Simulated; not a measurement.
# TiBr2, a composed functional: a self-consistent calculation at fixed positions

Program: an electronic-structure code (development build), plane waves with its own PAW datasets. The cell is a known structure type with other elements put in, at an estimated volume. It was generated, and needn't be a real material.

## Input

Lengths are in Å, energies in eV and positions fractional. Keys for the starting density, mixing and convergence are left out.

```yaml
crystal:
  lattice:
    - [3.784747, 0.0, 0.0]
    - [-1.892373, 3.277693, 0.0]
    - [-1.892373, 1.092564, 6.214524]
  atoms:
    - { symbol: Ti, position: [0.0, 0.0, 0.0], spin: 1.0 }
    - { symbol: Br, position: [0.255, 0.745, 0.765] }
    - { symbol: Br, position: [0.745, 0.255, 0.235] }
kpoints:
  mp_grid: { grid: [6, 6, 3], shift: [0, 0, 0] }
magnetization:
  spin_polarized: true
scf:
  occupations: { method: gaussian, width: 0.0146 }
hamiltonian:
  pseudopotentials: { kind: paw }
  xc:
    exchange: pbe
    correlation: pbe
    exx: { coeff: 0.142, omega: 0.335 }
basis:
  ecutwfc: 420
```

## Result

- Free energy: -8071.3166 eV per cell, -2690.4389 eV per atom (its zero depends on the PAW datasets)
- Energy extrapolated to zero smearing: -8071.3166 eV per cell
- Valence electrons: 26
- k-points at the start of the run: 34
- Spin: collinear
- Total spin moment of the cell: about 2.0 μB

Electrons near each atom are the smooth valence density's integral over a sphere (radii in Å: Ti 1.40, Br 1.40). The spheres may overlap, only waves up to 11 Å⁻¹ are summed, and the values aren't ionic charges. The spin moments are the program's own, from other spheres that don't overlap.

| Atom | Electrons | Spin moment, μB |
|---|---|---|
| Ti 1 | 10.85 | 1.55 |
| Br 2 | 6.20 | 0.00 |
| Br 3 | 6.20 | 0.00 |

Long-wave Fourier components of the smooth valence density, as its integral over the cell times exp(-iG·r), in electrons:

| h k l | d, Å | Re | Im |
|---|---|---|---|
| 0 0 1 | 6.215 | 11.5 | 0.00 |
| 0 1 0 | 3.228 | 7.47 | 0.00 |
| 1 0 0 | 3.228 | 7.47 | 0.00 |
| 1 -1 -1 | 3.228 | 7.47 | 0.00 |
| 0 0 2 | 3.107 | 1.65 | 0.00 |
| 0 1 1 | 3.092 | 1.44 | 0.00 |
| 1 0 -1 | 3.092 | 1.44 | 0.00 |
| 1 -1 0 | 3.092 | 1.44 | 0.00 |
| 0 1 -1 | 2.681 | 11.2 | 0.00 |
| 1 0 1 | 2.681 | 11.2 | 0.00 |
| 1 -1 -2 | 2.681 | 11.2 | 0.00 |
| 0 1 2 | 2.462 | 5.63 | 0.00 |
| 1 0 -2 | 2.462 | 5.63 | 0.00 |
| 1 -1 1 | 2.462 | 5.63 | 0.00 |

This state isn't known to be the ground state.
